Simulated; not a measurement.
# Sn, PBE: a self-consistent calculation at fixed positions

Program: an electronic-structure code (development build), plane waves with its own PAW datasets. The cell is a known structure type with other elements put in, at an estimated volume. It was generated, and needn't be a real material.

## Input

Lengths are in Å, energies in eV and positions fractional. Keys for the starting density, mixing and convergence are left out.

```yaml
crystal:
  lattice:
    - [-1.953758, 1.953758, 1.953758]
    - [1.953758, -1.953758, 1.953758]
    - [1.953758, 1.953758, -1.953758]
  atoms:
    - { symbol: Sn, position: [0.0, 0.0, 0.0] }
kpoints:
  mp_grid: { grid: [6, 6, 6], shift: [0.0, 0.0, 0.0] }
magnetization:
  spin_polarized: false
scf:
  occupations: { method: fermi_dirac, width: 0.0675 }
  lower_state_search: "off"
hamiltonian:
  pseudopotentials: { kind: paw }
  xc: pbe
basis:
  ecutwfc: 420
```

## Result

- Free energy: -6024.1445 eV per cell, -6024.1445 eV per atom (its zero depends on the PAW datasets)
- Energy extrapolated to zero smearing: -6024.1423 eV per cell
- Valence electrons: 14
- k-points at the start of the run: 16
- Spin: not polarised

Electrons near each atom are the smooth valence density's integral over a sphere (radii in Å: Sn 1.40). The spheres may overlap, only waves up to 11 Å⁻¹ are summed, and the values aren't ionic charges.

| Atom | Electrons |
|---|---|
| Sn 1 | 12.06 |

Long-wave Fourier components of the smooth valence density, as its integral over the cell times exp(-iG·r), in electrons:

| h k l | d, Å | Re | Im |
|---|---|---|---|
| 0 0 1 | 2.763 | 7.51 | 0.00 |
| 0 1 0 | 2.763 | 7.51 | 0.00 |
| 0 1 -1 | 2.763 | 7.51 | 0.00 |
| 1 0 0 | 2.763 | 7.51 | 0.00 |
| 1 0 -1 | 2.763 | 7.51 | 0.00 |
| 1 -1 0 | 2.763 | 7.51 | 0.00 |
| 1 1 -1 | 1.954 | 5.06 | 0.00 |
| 1 -1 1 | 1.954 | 5.06 | 0.00 |
| 1 -1 -1 | 1.954 | 5.06 | 0.00 |
| 0 2 -1 | 1.595 | 3.69 | 0.00 |
| 1 1 0 | 1.595 | 3.69 | 0.00 |
| 1 1 -2 | 1.595 | 3.69 | 0.00 |
| 2 0 -1 | 1.595 | 3.69 | 0.00 |
| 0 1 1 | 1.595 | 3.69 | 0.00 |

This state isn't known to be the ground state.
